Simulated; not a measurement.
# LiCoO2, r2SCAN: a self-consistent calculation at fixed positions

Program: an electronic-structure code (development build), plane waves with its own PAW datasets. The cell is disordered. It was generated, and needn't be a real material.

## Input

Lengths are in Å, energies in eV and positions fractional. Keys for the starting density, mixing and convergence are left out.

```yaml
crystal:
  lattice:
    - [4.43166, 0.345746, -0.040383]
    - [0.359957, 2.717443, -0.414132]
    - [-0.163375, -0.399253, 3.034522]
  atoms:
    - { symbol: Li, position: [0.004488, 0.101677, 0.129365] }
    - { symbol: Co, position: [0.5291, 0.022923, 0.414421] }
    - { symbol: O, position: [0.333528, 0.457683, 0.005399] }
    - { symbol: O, position: [0.800781, 0.538048, 0.72152] }
kpoints:
  mp_grid: { grid: [4, 7, 6], shift: [0.0, 0.5, 0.5] }
magnetization:
  spin_polarized: false
scf:
  occupations: { method: cold, width: 0.1897 }
  lower_state_search: "off"
hamiltonian:
  pseudopotentials: { kind: paw }
  xc: r2scan
basis:
  ecutwfc: 500
```

## Result

- Free energy: -6473.1777 eV per cell, -1618.2944 eV per atom (its zero depends on the PAW datasets)
- Energy extrapolated to zero smearing: -6473.1777 eV per cell
- Valence electrons: 32
- k-points at the start of the run: 84
- Spin: not polarised

Electrons near each atom are the smooth valence density's integral over a sphere (radii in Å: Li 1.40, Co 1.39, O 0.95). The spheres may overlap, only waves up to 11 Å⁻¹ are summed, and the values aren't ionic charges.

| Atom | Electrons |
|---|---|
| Li 1 | 3.68 |
| Co 2 | 16.88 |
| O 3 | 5.66 |
| O 4 | 5.62 |

Long-wave Fourier components of the smooth valence density, as its integral over the cell times exp(-iG·r), in electrons:

| h k l | d, Å | Re | Im |
|---|---|---|---|
| 1 0 0 | 4.348 | -12.8 | 2.99 |
| 0 0 1 | 2.940 | -5.69 | -3.47 |
| 0 1 0 | 2.608 | 5.00 | -2.83 |
| 1 1 0 | 2.458 | -10.3 | 2.99 |
| 1 0 -1 | 2.452 | 11.1 | -11.4 |
| 1 0 1 | 2.419 | 5.77 | -0.09 |
| 0 1 -1 | 2.287 | -8.56 | 9.14 |
| 1 1 -1 | 2.196 | 6.50 | -2.03 |
| 2 0 0 | 2.174 | 6.75 | 1.16 |
| 1 -1 0 | 2.066 | -6.67 | 0.34 |
| 1 -1 1 | 1.887 | 14.1 | 6.15 |
| 2 1 0 | 1.858 | 12.5 | -9.20 |
| 2 0 -1 | 1.760 | -3.78 | 11.3 |
| 2 1 -1 | 1.742 | -3.17 | 4.62 |

This state isn't known to be the ground state.
